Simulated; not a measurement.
# Ca2Cu2F7, r2SCAN: a self-consistent calculation at fixed positions

Program: an electronic-structure code (development build), plane waves with its own PAW datasets. The cell is a crystal's, with a point defect. It was generated, and needn't be a real material.

## Input

Lengths are in Å, energies in eV and positions fractional. Keys for the starting density, mixing and convergence are left out.

```yaml
crystal:
  lattice:
    - [-0.027974, 5.134129, -0.051547]
    - [5.271155, -0.027974, 0.036643]
    - [2.586426, 2.602544, -5.048]
  atoms:
    - { symbol: Ca, position: [0.22181, 0.210298, 0.535324] }
    - { symbol: Ca, position: [0.786272, 0.754314, 0.493821] }
    - { symbol: Cu, position: [0.508371, 0.01057, 0.956704] }
    - { symbol: Cu, position: [0.025442, 0.502614, 0.000522] }
    - { symbol: F, position: [0.82566, 0.287322, 0.711456] }
    - { symbol: F, position: [0.320955, 0.477663, 0.73029] }
    - { symbol: F, position: [0.470048, 0.967762, 0.738139] }
    - { symbol: F, position: [0.969854, 0.799747, 0.718344] }
    - { symbol: F, position: [0.703878, 0.560257, 0.225975] }
    - { symbol: F, position: [0.221833, 0.705435, 0.255531] }
    - { symbol: F, position: [0.020224, 0.186949, 0.274874] }
kpoints:
  mp_grid: { grid: [4, 4, 4], shift: [0.0, 0.5, 0.5] }
magnetization:
  spin_polarized: false
scf:
  occupations: { method: fermi_dirac }
  lower_state_search: "off"
hamiltonian:
  pseudopotentials: { kind: paw }
  xc: r2scan
basis:
  ecutwfc: 500
```

## Result

- Free energy: -22582.4952 eV per cell, -2052.9541 eV per atom (its zero depends on the PAW datasets)
- Energy extrapolated to zero smearing: -22582.3960 eV per cell
- Valence electrons: 107
- k-points at the start of the run: 32
- Spin: not polarised

Electrons near each atom are the smooth valence density's integral over a sphere (radii in Å: Ca 1.40, Cu 1.40, F 0.96). The spheres may overlap, only waves up to 11 Å⁻¹ are summed, and the values aren't ionic charges.

| Atom | Electrons |
|---|---|
| Ca 1 | 8.80 |
| Ca 2 | 8.75 |
| Cu 3 | 20.54 |
| Cu 4 | 19.69 |
| F 5 | 6.85 |
| F 6 | 6.81 |
| F 7 | 7.03 |
| F 8 | 6.83 |
| F 9 | 6.78 |
| F 10 | 6.78 |
| F 11 | 6.81 |

Long-wave Fourier components of the smooth valence density, as its integral over the cell times exp(-iG·r), in electrons:

| h k l | d, Å | Re | Im |
|---|---|---|---|
| 0 0 1 | 5.039 | 13.6 | 12.2 |
| 0 1 0 | 4.697 | -2.92 | 2.32 |
| 0 1 1 | 4.644 | 1.01 | 10.8 |
| 1 0 1 | 4.611 | -4.21 | -11.3 |
| 1 0 0 | 4.538 | 8.59 | -2.90 |
| 1 -1 0 | 3.697 | -23.1 | 2.60 |
| 1 1 1 | 3.658 | -34.2 | -5.63 |
| 1 -1 1 | 3.015 | -38.5 | -6.48 |
| 1 1 2 | 2.967 | -43.9 | -0.08 |
| 1 1 0 | 2.954 | -31.6 | 0.01 |
| 1 -1 -1 | 2.947 | -37.9 | 10.5 |
| 0 1 -1 | 2.851 | -6.33 | -8.77 |
| 1 0 2 | 2.837 | 0.05 | -6.93 |
| 0 1 2 | 2.816 | 2.22 | 6.49 |

This state isn't known to be the ground state.
